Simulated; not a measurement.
# Na2C4Ag2N4, r2SCAN with spin-orbit coupling: a self-consistent calculation at fixed positions

Program: an electronic-structure code (development build), plane waves with its own PAW datasets. The cell matches entry 2020359 of the Crystallography Open Database, at 1.014 times its volume per atom.

## Input

Lengths are in Å, energies in eV and positions fractional. Keys for the starting density, mixing and convergence are left out.

```yaml
crystal:
  lattice:
    - [0.0, 3.727382, 0.0]
    - [3.301395, -1.863691, 0.0]
    - [0.623397, 0.0, -17.416117]
  atoms:
    - { symbol: Na, position: [0.9611, 0.0, 0.25] }
    - { symbol: Na, position: [0.0389, 0.0, 0.75] }
    - { symbol: C, position: [0.8008, 0.3862, 0.8911] }
    - { symbol: C, position: [0.4146, 0.6138, 0.6089] }
    - { symbol: C, position: [0.1992, 0.6138, 0.1089] }
    - { symbol: C, position: [0.5854, 0.3862, 0.3911] }
    - { symbol: Ag, position: [0.5, 0.5, 0.5] }
    - { symbol: Ag, position: [0.0, 0.5, 0.0] }
    - { symbol: "N", position: [0.693, 0.3216, 0.8282] }
    - { symbol: "N", position: [0.3714, 0.6784, 0.6718] }
    - { symbol: "N", position: [0.307, 0.6784, 0.1718] }
    - { symbol: "N", position: [0.6286, 0.3216, 0.3282] }
kpoints:
  mp_grid: { grid: [6, 6, 1], shift: [0.0, 0.0, 0.0] }
magnetization:
  noncollinear: true
  spin_orbit: true
scf:
  occupations: { method: fermi_dirac }
hamiltonian:
  pseudopotentials: { kind: paw_fr }
  xc: r2scan
basis:
  ecutwfc: 500
```

## Result

- Free energy: -20715.5378 eV per cell, -1726.2948 eV per atom (its zero depends on the PAW datasets)
- Energy extrapolated to zero smearing: -20715.5378 eV per cell
- Valence electrons: 92
- k-points at the start of the run: 13
- Spin: spinor wavefunctions, with every site's spin moment under 0.01 μB

Electrons near each atom are the smooth valence density's integral over a sphere (radii in Å: Na 1.40, C 1.06, Ag 1.40, N 1.02). The spheres may overlap, only waves up to 11 Å⁻¹ are summed, and the values aren't ionic charges.

| Atom | Electrons |
|---|---|
| Na 1 | 8.23 |
| Na 2 | 8.23 |
| C 3 | 4.64 |
| C 4 | 4.64 |
| C 5 | 4.64 |
| C 6 | 4.64 |
| Ag 7 | 18.27 |
| Ag 8 | 18.27 |
| N 9 | 5.35 |
| N 10 | 5.35 |
| N 11 | 5.35 |
| N 12 | 5.35 |

Long-wave Fourier components of the smooth valence density, as the integral over the cell of the density times exp(-iG·r), in electrons:

| h k l | d, Å | Re | Im |
|---|---|---|---|
| 0 0 2 | 8.708 | 11.2 | 0.00 |
| 0 0 4 | 4.354 | 28.4 | 0.00 |
| 0 1 0 | 3.299 | -27.0 | 0.00 |
| 1 0 0 | 3.245 | 3.07 | 0.00 |
| 1 -1 0 | 3.245 | 3.07 | 0.00 |
| 1 0 1 | 3.201 | 32.6 | 0.00 |
| 1 -1 -1 | 3.201 | -32.6 | 0.00 |
| 1 0 -1 | 3.180 | 31.2 | 0.00 |
| 1 -1 1 | 3.180 | -31.2 | 0.00 |
| 0 1 2 | 3.123 | -21.1 | 0.00 |
| 1 0 2 | 3.059 | -25.5 | 0.00 |
| 1 -1 -2 | 3.059 | -25.5 | 0.00 |
| 0 1 -2 | 3.049 | -53.2 | 0.00 |
| 1 0 -2 | 3.024 | 6.47 | 0.00 |

This state isn't known to be the ground state.
